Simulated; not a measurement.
# K2NiO2, a composed functional: a self-consistent calculation at fixed positions

Program: an electronic-structure code (development build), plane waves with its own PAW datasets. The cell matches entry 1530497 of the Crystallography Open Database, at 0.999 times its volume per atom.

## Input

Lengths are in Å, energies in eV and positions fractional. Keys for the starting density, mixing and convergence are left out.

```yaml
crystal:
  lattice:
    - [-1.9755093, 1.9755093, 6.41630707]
    - [1.9755093, -1.9755093, 6.41630707]
    - [1.9755093, 1.9755093, -6.41630707]
  atoms:
    - { symbol: K, position: [0.6574, 0.6574, 0.0] }
    - { symbol: K, position: [0.3426, 0.3426, 0.0] }
    - { symbol: Ni, position: [0.0, 0.0, 0.0], spin: 2.0 }
    - { symbol: O, position: [0.8686, 0.8686, 0.0] }
    - { symbol: O, position: [0.1314, 0.1314, 0.0] }
kpoints:
  mp_grid: { grid: [3, 3, 4], shift: [0, 0, 0] }
magnetization:
  spin_polarized: true
scf:
  occupations: { method: cold, width: 0.0124 }
hamiltonian:
  pseudopotentials: { kind: paw }
  xc:
    exchange: pbe
    correlation: pbe
    exx: { coeff: 0.414, omega: 0.221 }
basis:
  ecutwfc: 420
```

## Result

The hybrid ran on the mesh above. Its free energy and density were then corrected to a 5×5×6 mesh, by adding the change that a PBE run showed between the two meshes.

- Free energy: -10051.2534 eV per cell, -2010.2507 eV per atom (its zero depends on the PAW datasets)
- Valence electrons: 48
- k-points at the start of the run: 14
- Spin: collinear
- Total spin moment of the cell: about 2.0 μB

Electrons near each atom are the smooth valence density's integral over a sphere (radii in Å: K 1.40, Ni 1.38, O 0.95). The spheres may overlap, only waves up to 11 Å⁻¹ are summed, and the values aren't ionic charges. The spin moments are the program's own, from other spheres that don't overlap.

| Atom | Electrons | Spin moment, μB |
|---|---|---|
| K 1 | 7.86 | 0.00 |
| K 2 | 7.86 | 0.00 |
| Ni 3 | 18.61 | 1.54 |
| O 4 | 5.73 | 0.21 |
| O 5 | 5.73 | 0.21 |

Long-wave Fourier components of the smooth valence density, as its integral over the cell times exp(-iG·r), in electrons:

| h k l | d, Å | Re | Im |
|---|---|---|---|
| 1 1 -1 | 6.416 | 9.62 | 0.00 |
| 0 1 0 | 3.776 | 15.2 | 0.00 |
| 0 1 -1 | 3.776 | 15.2 | 0.00 |
| 1 0 0 | 3.776 | 15.2 | 0.00 |
| 1 0 -1 | 3.776 | 15.2 | 0.00 |
| 2 2 -2 | 3.208 | -3.17 | 0.00 |
| 1 2 -2 | 2.902 | 15.9 | 0.00 |
| 1 2 -1 | 2.902 | 15.9 | 0.00 |
| 2 1 -1 | 2.902 | 15.9 | 0.00 |
| 2 1 -2 | 2.902 | 15.9 | 0.00 |
| 0 0 1 | 2.794 | 31.1 | 0.00 |
| 1 -1 0 | 2.794 | 31.1 | 0.00 |
| 0 2 -1 | 2.562 | 8.21 | 0.00 |
| 1 1 0 | 2.562 | 8.21 | 0.00 |

This state isn't known to be the ground state.
